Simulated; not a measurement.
# O2AgTi, HSE06: a self-consistent calculation at fixed positions

Program: an electronic-structure code (development build), plane waves with its own PAW datasets. The cell is a known structure type with other elements put in, at an estimated volume. It was generated, and needn't be a real material.

## Input

Lengths are in Å, energies in eV and positions fractional. Keys for the starting density, mixing and convergence are left out.

```yaml
crystal:
  lattice:
    - [0.0, 2.83513708, 0.0]
    - [3.06628387, -1.41756854, 0.0]
    - [1.83053492, 0.0, -5.63815609]
  atoms:
    - { symbol: O, position: [0.1457, 0.2914, 0.301] }
    - { symbol: O, position: [0.8543, 0.7086, 0.699] }
    - { symbol: Ag, position: [0.0, 0.0, 0.0] }
    - { symbol: Ti, position: [0.5, 0.0, 0.5], spin: 1.0 }
kpoints:
  mp_grid: { grid: [7, 6, 3], shift: [0, 0, 0] }
magnetization:
  spin_polarized: true
scf:
  occupations: { method: methfessel_paxton, width: 0.054 }
hamiltonian:
  pseudopotentials: { kind: paw }
  xc: hse06
basis:
  ecutwfc: 420
```

## Result

- Free energy: -11228.4687 eV per cell, -2807.1172 eV per atom (its zero depends on the PAW datasets)
- Energy extrapolated to zero smearing: -11228.4687 eV per cell
- Valence electrons: 43
- k-points at the start of the run: 64
- Spin: collinear
- Total spin moment of the cell: about 0.8 μB

Electrons near each atom are the smooth valence density's integral over a sphere (radii in Å: O 0.95, Ag 1.40, Ti 1.40). The spheres may overlap, only waves up to 11 Å⁻¹ are summed, and the values aren't ionic charges. The spin moments are the program's own, from other spheres that don't overlap.

| Atom | Electrons | Spin moment, μB |
|---|---|---|
| O 1 | 5.80 | 0.00 |
| O 2 | 5.80 | 0.00 |
| Ag 3 | 18.03 | 0.00 |
| Ti 4 | 12.04 | 0.46 |

Long-wave Fourier components of the smooth valence density, as its integral over the cell times exp(-iG·r), in electrons:

| h k l | d, Å | Re | Im |
|---|---|---|---|
| 0 0 1 | 5.638 | 3.17 | 0.00 |
| 0 1 1 | 2.995 | -2.07 | 0.00 |
| 0 1 0 | 2.916 | 17.1 | 0.00 |
| 0 0 2 | 2.819 | 12.1 | 0.00 |
| 1 0 0 | 2.550 | 9.75 | 0.00 |
| 1 -1 0 | 2.550 | 9.75 | 0.00 |
| 1 0 1 | 2.451 | 9.49 | 0.00 |
| 1 -1 -1 | 2.451 | 9.49 | 0.00 |
| 0 1 2 | 2.438 | 22.9 | 0.00 |
| 0 1 -1 | 2.315 | 11.7 | 0.00 |
| 1 0 -1 | 2.214 | 18.8 | 0.00 |
| 1 -1 1 | 2.214 | 18.8 | 0.00 |
| 1 0 2 | 2.033 | 3.64 | 0.00 |
| 1 -1 -2 | 2.033 | 3.64 | 0.00 |

This state isn't known to be the ground state. A hybrid can settle in a wrong state on a partly filled d or f shell, so these values are doubtful.
